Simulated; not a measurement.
# Cs2F6Ge, PBE with spin-orbit coupling: a self-consistent calculation at fixed positions

Program: an electronic-structure code (development build), plane waves with its own PAW datasets. The cell is a known structure type with other elements put in, at an estimated volume. It was generated, and needn't be a real material.

## Input

Lengths are in Å, energies in eV and positions fractional. Keys for the starting density, mixing and convergence are left out.

```yaml
crystal:
  lattice:
    - [5.860182, 0.0, 0.0]
    - [-2.930091, 5.075069, 0.0]
    - [0.0, 0.0, 4.823071]
  atoms:
    - { symbol: Cs, position: [0.3333, 0.6667, 0.695] }
    - { symbol: Cs, position: [0.6667, 0.3333, 0.305] }
    - { symbol: F, position: [0.144, 0.856, 0.213] }
    - { symbol: F, position: [0.144, 0.288, 0.213] }
    - { symbol: F, position: [0.712, 0.856, 0.213] }
    - { symbol: F, position: [0.856, 0.144, 0.787] }
    - { symbol: F, position: [0.288, 0.144, 0.787] }
    - { symbol: F, position: [0.856, 0.712, 0.787] }
    - { symbol: Ge, position: [0.0, 0.0, 0.0] }
kpoints:
  mp_grid: { grid: [4, 4, 4], shift: [0.0, 0.0, 0.0] }
magnetization:
  noncollinear: true
  spin_orbit: true
scf:
  occupations: { method: fermi_dirac }
hamiltonian:
  pseudopotentials: { kind: paw_fr }
  xc: pbe
basis:
  ecutwfc: 420
```

## Result

- Free energy: -20502.7488 eV per cell, -2278.0832 eV per atom (its zero depends on the PAW datasets)
- Energy extrapolated to zero smearing: -20502.7488 eV per cell
- Valence electrons: 74
- k-points at the start of the run: 24
- Spin: spinor wavefunctions, with every site's spin moment under 0.01 μB

Electrons near each atom are the smooth valence density's integral over a sphere (radii in Å: Cs 1.40, F 0.96, Ge 1.40). The spheres may overlap, only waves up to 11 Å⁻¹ are summed, and the values aren't ionic charges.

| Atom | Electrons |
|---|---|
| Cs 1 | 6.75 |
| Cs 2 | 6.75 |
| F 3 | 6.77 |
| F 4 | 6.77 |
| F 5 | 6.77 |
| F 6 | 6.77 |
| F 7 | 6.77 |
| F 8 | 6.77 |
| Ge 9 | 15.62 |

Long-wave Fourier components of the smooth valence density, as the integral over the cell of the density times exp(-iG·r), in electrons:

| h k l | d, Å | Re | Im |
|---|---|---|---|
| 0 1 0 | 5.075 | 18.7 | 0.00 |
| 1 0 0 | 5.075 | 18.7 | 0.00 |
| 1 -1 0 | 5.075 | 18.7 | 0.00 |
| 0 0 1 | 4.823 | 16.5 | 0.00 |
| 0 1 1 | 3.496 | 14.6 | 0.00 |
| 0 1 -1 | 3.496 | 13.7 | 0.00 |
| 1 0 1 | 3.496 | 13.7 | 0.00 |
| 1 0 -1 | 3.496 | 14.6 | 0.00 |
| 1 -1 1 | 3.496 | 14.6 | 0.00 |
| 1 -1 -1 | 3.496 | 13.7 | 0.00 |
| 1 1 0 | 2.930 | 6.10 | 0.00 |
| 1 -2 0 | 2.930 | 6.10 | 0.00 |
| 2 -1 0 | 2.930 | 6.10 | 0.00 |
| 0 2 0 | 2.538 | -6.87 | 0.00 |

This state isn't known to be the ground state.
